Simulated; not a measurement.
# Ag, PBE0: a self-consistent calculation at fixed positions

Program: an electronic-structure code (development build), plane waves with its own PAW datasets. The system is an isolated atom, molecule or cluster in a periodic box.

## Input

Lengths are in Å, energies in eV and positions fractional. Keys for the starting density, mixing and convergence are left out.

```yaml
crystal:
  lattice:
    - [7.993526, 0.0, 0.0]
    - [0.0, 8.028805, 0.0]
    - [0.0, 0.0, 8.177667]
  atoms:
    - { symbol: Ag, position: [0.5, 0.5, 0.5], spin: 1.0 }
kpoints:
  mp_grid: { grid: [1, 1, 1], shift: [0, 0, 0] }
magnetization:
  spin_polarized: true
scf:
  occupations: { method: fermi_dirac }
hamiltonian:
  pseudopotentials: { kind: paw }
  xc: pbe0
basis:
  ecutwfc: 420
```

## Result

- Free energy: -7590.8471 eV per cell, -7590.8471 eV per atom (its zero depends on the PAW datasets)
- Energy extrapolated to zero smearing: -7590.8471 eV per cell
- Valence electrons: 19
- k-points at the start of the run: 1
- Spin: collinear
- Total spin moment of the cell: about 1.0 μB

Electrons near each atom are the smooth valence density's integral over a sphere (radii in Å: Ag 1.40). The spheres may overlap, only waves up to 11 Å⁻¹ are summed, and the values aren't ionic charges. The spin moments are the program's own, from other spheres that don't overlap.

| Atom | Electrons | Spin moment, μB |
|---|---|---|
| Ag 1 | 17.81 | 0.98 |

Long-wave Fourier components of the smooth valence density, as its integral over the cell times exp(-iG·r), in electrons:

| h k l | d, Å | Re | Im |
|---|---|---|---|
| 0 0 1 | 8.178 | -17.8 | 0.00 |
| 0 1 0 | 8.029 | -17.8 | 0.00 |
| 1 0 0 | 7.994 | -17.8 | 0.00 |
| 0 1 1 | 5.729 | 16.8 | 0.00 |
| 0 1 -1 | 5.729 | 16.8 | 0.00 |
| 1 0 1 | 5.716 | 16.8 | 0.00 |
| 1 0 -1 | 5.716 | 16.8 | 0.00 |
| 1 1 0 | 5.665 | 16.7 | 0.00 |
| 1 -1 0 | 5.665 | 16.7 | 0.00 |
| 1 1 1 | 4.657 | -15.8 | 0.00 |
| 1 1 -1 | 4.657 | -15.8 | 0.00 |
| 1 -1 1 | 4.657 | -15.8 | 0.00 |
| 1 -1 -1 | 4.657 | -15.8 | 0.00 |
| 0 0 2 | 4.089 | 15.1 | 0.00 |

This state isn't known to be the ground state.
